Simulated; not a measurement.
# TeNi3O5, PBE: a self-consistent calculation at fixed positions

Program: an electronic-structure code (development build), plane waves with its own PAW datasets. The cell is a crystal's, with a point defect. It was generated, and needn't be a real material.

## Input

Lengths are in Å, energies in eV and positions fractional. Keys for the starting density, mixing and convergence are left out.

```yaml
crystal:
  lattice:
    - [5.039384, -0.021306, -0.020281]
    - [-2.538143, 4.373762, 0.026477]
    - [-2.544065, 1.481972, 4.558472]
  atoms:
    - { symbol: Te, position: [0.142598, 0.854256, 0.433249] }
    - { symbol: Ni, position: [0.65669, 0.344215, 0.94066] }
    - { symbol: Ni, position: [0.335386, 0.655818, 0.040202] }
    - { symbol: O, position: [0.447403, 0.266313, 0.249851] }
    - { symbol: O, position: [0.079506, 0.564559, 0.269792] }
    - { symbol: Ni, position: [0.845961, 0.161456, 0.537315] }
    - { symbol: O, position: [0.536905, 0.737991, 0.749012] }
    - { symbol: O, position: [0.251146, 0.040677, 0.7684] }
    - { symbol: O, position: [0.969206, 0.470097, 0.736255] }
kpoints:
  mp_grid: { grid: [4, 4, 4], shift: [0.5, 0.5, 0.5] }
magnetization:
  spin_polarized: false
scf:
  occupations: { method: fermi_dirac }
  lower_state_search: "off"
hamiltonian:
  pseudopotentials: { kind: paw }
  xc: pbe
basis:
  ecutwfc: 420
```

## Result

- Free energy: -27328.4362 eV per cell, -3036.4929 eV per atom (its zero depends on the PAW datasets)
- Energy extrapolated to zero smearing: -27328.2946 eV per cell
- Valence electrons: 100
- k-points at the start of the run: 32
- Spin: not polarised

Electrons near each atom are the smooth valence density's integral over a sphere (radii in Å: Te 1.40, Ni 1.38, O 0.95). The spheres may overlap, only waves up to 11 Å⁻¹ are summed, and the values aren't ionic charges.

| Atom | Electrons |
|---|---|
| Te 1 | 14.77 |
| Ni 2 | 17.67 |
| Ni 3 | 18.18 |
| O 4 | 5.71 |
| O 5 | 5.78 |
| Ni 6 | 17.87 |
| O 7 | 5.66 |
| O 8 | 5.66 |
| O 9 | 5.75 |

Long-wave Fourier components of the smooth valence density, as its integral over the cell times exp(-iG·r), in electrons:

| h k l | d, Å | Re | Im |
|---|---|---|---|
| 0 0 1 | 4.543 | 2.94 | 5.77 |
| 1 -1 -1 | 4.183 | 1.19 | -3.62 |
| 0 1 0 | 4.146 | -7.62 | -4.09 |
| 1 0 0 | 4.138 | -0.71 | -3.83 |
| 0 1 1 | 3.687 | -19.4 | 7.15 |
| 1 0 -1 | 3.671 | -15.0 | -3.78 |
| 1 -1 0 | 3.667 | -25.2 | -1.29 |
| 1 -1 -2 | 2.703 | -36.1 | 9.67 |
| 1 0 1 | 2.678 | -38.1 | -6.48 |
| 0 1 -1 | 2.676 | -30.4 | 2.32 |
| 1 -2 -1 | 2.528 | 35.4 | -2.40 |
| 2 -1 -1 | 2.520 | 34.9 | 3.80 |
| 1 1 0 | 2.510 | 36.3 | -1.82 |
| 0 1 2 | 2.319 | 4.17 | -3.73 |

This state isn't known to be the ground state.
